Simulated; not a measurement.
# Hg16Cl15, r2SCAN: a self-consistent calculation at fixed positions

Program: an electronic-structure code (development build), plane waves with its own PAW datasets. The cell is a crystal's, with a point defect. It was generated, and needn't be a real material.

## Input

Lengths are in Å, energies in eV and positions fractional. Keys for the starting density, mixing and convergence are left out.

```yaml
crystal:
  lattice:
    - [-0.103507, 8.894907, -0.090106]
    - [6.742117, -2.356237, 5.628039]
    - [4.16942, 4.50546, -10.940445]
  atoms:
    - { symbol: Hg, position: [0.067417, 0.064835, 0.42359] }
    - { symbol: Hg, position: [0.033404, 0.0615, 0.931356] }
    - { symbol: Hg, position: [0.050621, 0.566261, 0.678125] }
    - { symbol: Hg, position: [0.063232, 0.552182, 0.19501] }
    - { symbol: Hg, position: [0.546537, 0.053361, 0.415503] }
    - { symbol: Hg, position: [0.543927, 0.076188, 0.932692] }
    - { symbol: Hg, position: [0.530117, 0.551066, 0.654011] }
    - { symbol: Hg, position: [0.529989, 0.542639, 0.160926] }
    - { symbol: Hg, position: [0.428137, 0.434629, 0.839084] }
    - { symbol: Hg, position: [0.476223, 0.456211, 0.319641] }
    - { symbol: Hg, position: [0.458642, 0.961009, 0.079344] }
    - { symbol: Hg, position: [0.439326, 0.94458, 0.595493] }
    - { symbol: Hg, position: [0.921525, 0.442425, 0.847461] }
    - { symbol: Hg, position: [0.955716, 0.461927, 0.341837] }
    - { symbol: Hg, position: [0.921005, 0.92807, 0.084061] }
    - { symbol: Hg, position: [0.96584, 0.960199, 0.562387] }
    - { symbol: Cl, position: [0.208468, 0.1678, 0.22599] }
    - { symbol: Cl, position: [0.175125, 0.190595, 0.720698] }
    - { symbol: Cl, position: [0.174685, 0.671613, 0.977165] }
    - { symbol: Cl, position: [0.195211, 0.691325, 0.467749] }
    - { symbol: Cl, position: [0.687075, 0.177067, 0.725819] }
    - { symbol: Cl, position: [0.682833, 0.680505, 0.978755] }
    - { symbol: Cl, position: [0.659229, 0.64826, 0.490727] }
    - { symbol: Cl, position: [0.327455, 0.333695, 0.539891] }
    - { symbol: Cl, position: [0.300407, 0.325725, 0.020929] }
    - { symbol: Cl, position: [0.307668, 0.769218, 0.248988] }
    - { symbol: Cl, position: [0.317452, 0.820852, 0.765302] }
    - { symbol: Cl, position: [0.820062, 0.327277, 0.523657] }
    - { symbol: Cl, position: [0.792634, 0.305813, 0.003245] }
    - { symbol: Cl, position: [0.8149, 0.801267, 0.244891] }
    - { symbol: Cl, position: [0.838294, 0.837501, 0.781061] }
kpoints:
  mp_grid: { grid: [3, 2, 2], shift: [0.5, 0.0, 0.0] }
magnetization:
  spin_polarized: false
scf:
  occupations: { method: fermi_dirac, width: 0.0417 }
  lower_state_search: "off"
hamiltonian:
  pseudopotentials: { kind: paw }
  xc: r2scan
basis:
  ecutwfc: 500
```

## Result

- Free energy: -237505.7545 eV per cell, -7661.4760 eV per atom (its zero depends on the PAW datasets)
- Energy extrapolated to zero smearing: -237505.7357 eV per cell
- Valence electrons: 425
- k-points at the start of the run: 8
- Spin: not polarised

Electrons near each atom are the smooth valence density's integral over a sphere (radii in Å: Hg 1.40, Cl 1.28). The spheres may overlap, only waves up to 11 Å⁻¹ are summed, and the values aren't ionic charges.

| Atom | Electrons |
|---|---|
| Hg 1 | 18.96 |
| Hg 2 | 18.52 |
| Hg 3 | 18.47 |
| Hg 4 | 18.99 |
| Hg 5 | 18.51 |
| Hg 6 | 18.69 |
| Hg 7 | 18.58 |
| Hg 8 | 18.68 |
| Hg 9 | 18.47 |
| Hg 10 | 18.68 |
| Hg 11 | 18.68 |
| Hg 12 | 18.51 |
| Hg 13 | 18.52 |
| Hg 14 | 18.98 |
| Hg 15 | 18.59 |
| Hg 16 | 18.94 |
| Cl 17 | 6.15 |
| Cl 18 | 6.14 |
| Cl 19 | 6.14 |
| Cl 20 | 6.15 |
| Cl 21 | 6.14 |
| Cl 22 | 6.15 |
| Cl 23 | 6.25 |
| Cl 24 | 6.17 |
| Cl 25 | 6.18 |
| Cl 26 | 6.19 |
| Cl 27 | 6.17 |
| Cl 28 | 6.13 |
| Cl 29 | 6.21 |
| Cl 30 | 6.19 |
| Cl 31 | 6.13 |

Long-wave Fourier components of the smooth valence density, as the integral over the cell of the density times exp(-iG·r), in electrons:

| h k l | d, Å | Re | Im |
|---|---|---|---|
| 0 0 1 | 11.070 | 2.46 | 2.23 |
| 0 1 0 | 8.285 | -7.96 | 1.50 |
| 1 0 0 | 8.185 | -2.31 | -9.79 |
| 0 1 -1 | 7.968 | -9.15 | -8.87 |
| 1 0 1 | 7.747 | -7.76 | 7.22 |
| 1 -1 1 | 7.129 | 1.63 | -5.03 |
| 1 -1 0 | 6.335 | 5.83 | -3.07 |
| 1 0 -1 | 5.821 | -0.48 | 8.63 |
| 0 1 1 | 5.802 | 11.9 | 2.15 |
| 1 -1 2 | 5.702 | 12.6 | -13.3 |
| 0 0 2 | 5.535 | 13.1 | -0.70 |
| 0 1 -2 | 5.484 | 43.4 | -5.40 |
| 1 1 0 | 5.418 | 2.92 | 4.74 |
| 1 0 2 | 5.367 | -9.38 | 27.6 |

This state isn't known to be the ground state.
